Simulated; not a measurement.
# ZnSb, PBE: a self-consistent calculation at fixed positions

Program: an electronic-structure code (development build), plane waves with its own PAW datasets. The cell is a known structure type with other elements put in, at an estimated volume. It was generated, and needn't be a real material.

## Input

Lengths are in Å, energies in eV and positions fractional. Keys for the starting density, mixing and convergence are left out.

```yaml
crystal:
  lattice:
    - [0.0, 2.962888, 2.962888]
    - [2.962888, 0.0, 2.962888]
    - [2.962888, 2.962888, 0.0]
  atoms:
    - { symbol: Zn, position: [0.0, 0.0, 0.0] }
    - { symbol: Sb, position: [0.25, 0.25, 0.25] }
kpoints:
  mp_grid: { grid: [5, 5, 5], shift: [0.0, 0.0, 0.0] }
magnetization:
  spin_polarized: false
scf:
  occupations: { method: fermi_dirac }
  lower_state_search: "off"
hamiltonian:
  pseudopotentials: { kind: paw }
  xc: pbe
basis:
  ecutwfc: 420
```

## Result

- Free energy: -9803.2748 eV per cell, -4901.6374 eV per atom (its zero depends on the PAW datasets)
- Energy extrapolated to zero smearing: -9803.2584 eV per cell
- Valence electrons: 27
- k-points at the start of the run: 10
- Spin: not polarised

Electrons near each atom are the smooth valence density's integral over a sphere (radii in Å: Zn 1.40, Sb 1.40). The spheres may overlap, only waves up to 11 Å⁻¹ are summed, and the values aren't ionic charges.

| Atom | Electrons |
|---|---|
| Zn 1 | 11.52 |
| Sb 2 | 13.28 |

Long-wave Fourier components of the smooth valence density, as its integral over the cell times exp(-iG·r), in electrons:

| h k l | d, Å | Re | Im |
|---|---|---|---|
| 0 0 1 | 3.421 | 9.00 | -9.79 |
| 0 1 0 | 3.421 | 9.00 | -9.79 |
| 1 0 0 | 3.421 | 9.00 | -9.79 |
| 1 1 1 | 3.421 | 9.00 | 9.79 |
| 0 1 1 | 2.963 | -0.42 | 0.00 |
| 1 0 1 | 2.963 | -0.42 | 0.00 |
| 1 1 0 | 2.963 | -0.42 | 0.00 |
| 0 1 -1 | 2.095 | 12.8 | 0.00 |
| 1 0 -1 | 2.095 | 12.8 | 0.00 |
| 1 1 2 | 2.095 | 12.8 | 0.00 |
| 1 -1 0 | 2.095 | 12.8 | 0.00 |
| 1 2 1 | 2.095 | 12.8 | 0.00 |
| 2 1 1 | 2.095 | 12.8 | 0.00 |
| 0 1 2 | 1.787 | 5.72 | 5.04 |

This state isn't known to be the ground state.
